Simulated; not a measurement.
# Dy4Pt4Si4, a composed functional: a self-consistent calculation at fixed positions

Program: an electronic-structure code (development build), plane waves with its own PAW datasets. The cell is strained, with displaced atoms. It was generated, and needn't be a real material.

## Input

Lengths are in Å, energies in eV and positions fractional. Keys for the starting density, mixing and convergence are left out.

```yaml
crystal:
  lattice:
    - [7.105034, -0.01692, 0.062998]
    - [-0.010352, 4.412787, 0.125396]
    - [0.067269, 0.218846, 7.270507]
  atoms:
    - { symbol: Dy, position: [0.027016, 0.243045, 0.713168] }
    - { symbol: Dy, position: [0.487061, 0.726312, 0.212178] }
    - { symbol: Dy, position: [0.504583, 0.253364, 0.796791] }
    - { symbol: Dy, position: [0.985501, 0.754162, 0.303061] }
    - { symbol: Pt, position: [0.19381, 0.266193, 0.089518] }
    - { symbol: Pt, position: [0.306206, 0.763798, 0.58714] }
    - { symbol: Pt, position: [0.712558, 0.277686, 0.395933] }
    - { symbol: Pt, position: [0.802859, 0.749063, 0.908182] }
    - { symbol: Si, position: [0.297236, 0.261073, 0.436471] }
    - { symbol: Si, position: [0.1928, 0.753101, 0.941661] }
    - { symbol: Si, position: [0.801771, 0.239445, 0.077205] }
    - { symbol: Si, position: [0.675885, 0.754111, 0.5793] }
kpoints:
  mp_grid: { grid: [3, 4, 3], shift: [0.5, 0.0, 0.0] }
magnetization:
  spin_polarized: false
scf:
  occupations: { method: fermi_dirac }
  lower_state_search: standard
hamiltonian:
  pseudopotentials: { kind: paw }
  xc: { exchange: r2scan, correlation: pbe }
basis:
  ecutwfc: 500
```

## Result

- Free energy: -95156.2763 eV per cell, -7929.6897 eV per atom (its zero depends on the PAW datasets)
- Energy extrapolated to zero smearing: -95155.7151 eV per cell
- Valence electrons: 168
- k-points at the start of the run: 19
- Spin: not polarised

Electrons near each atom are the smooth valence density's integral over a sphere (radii in Å: Dy 1.40, Pt 1.40, Si 1.40). The spheres may overlap, only waves up to 11 Å⁻¹ are summed, and the values aren't ionic charges.

| Atom | Electrons |
|---|---|
| Dy 1 | 17.88 |
| Dy 2 | 17.87 |
| Dy 3 | 17.85 |
| Dy 4 | 17.86 |
| Pt 5 | 17.20 |
| Pt 6 | 17.21 |
| Pt 7 | 17.17 |
| Pt 8 | 17.13 |
| Si 9 | 3.59 |
| Si 10 | 3.60 |
| Si 11 | 3.59 |
| Si 12 | 3.49 |

Long-wave Fourier components of the smooth valence density, as its integral over the cell times exp(-iG·r), in electrons:

| h k l | d, Å | Re | Im |
|---|---|---|---|
| 0 0 1 | 7.261 | 0.09 | -1.06 |
| 1 0 0 | 7.104 | 1.03 | -1.84 |
| 1 0 1 | 5.125 | 4.58 | 0.06 |
| 1 0 -1 | 5.032 | -2.05 | 1.04 |
| 0 1 0 | 4.407 | -4.24 | 0.10 |
| 0 1 1 | 3.869 | 23.2 | 1.77 |
| 1 -1 0 | 3.754 | 5.20 | -0.14 |
| 1 1 0 | 3.736 | 1.25 | -3.35 |
| 0 1 -1 | 3.673 | -24.9 | -7.66 |
| 0 0 2 | 3.630 | -24.4 | 4.53 |
| 2 0 0 | 3.552 | 9.92 | 0.87 |
| 1 1 1 | 3.405 | -32.2 | -0.94 |
| 1 -1 -1 | 3.391 | 30.6 | 0.92 |
| 1 -1 1 | 3.281 | 31.9 | 4.09 |

This state isn't known to be the ground state.
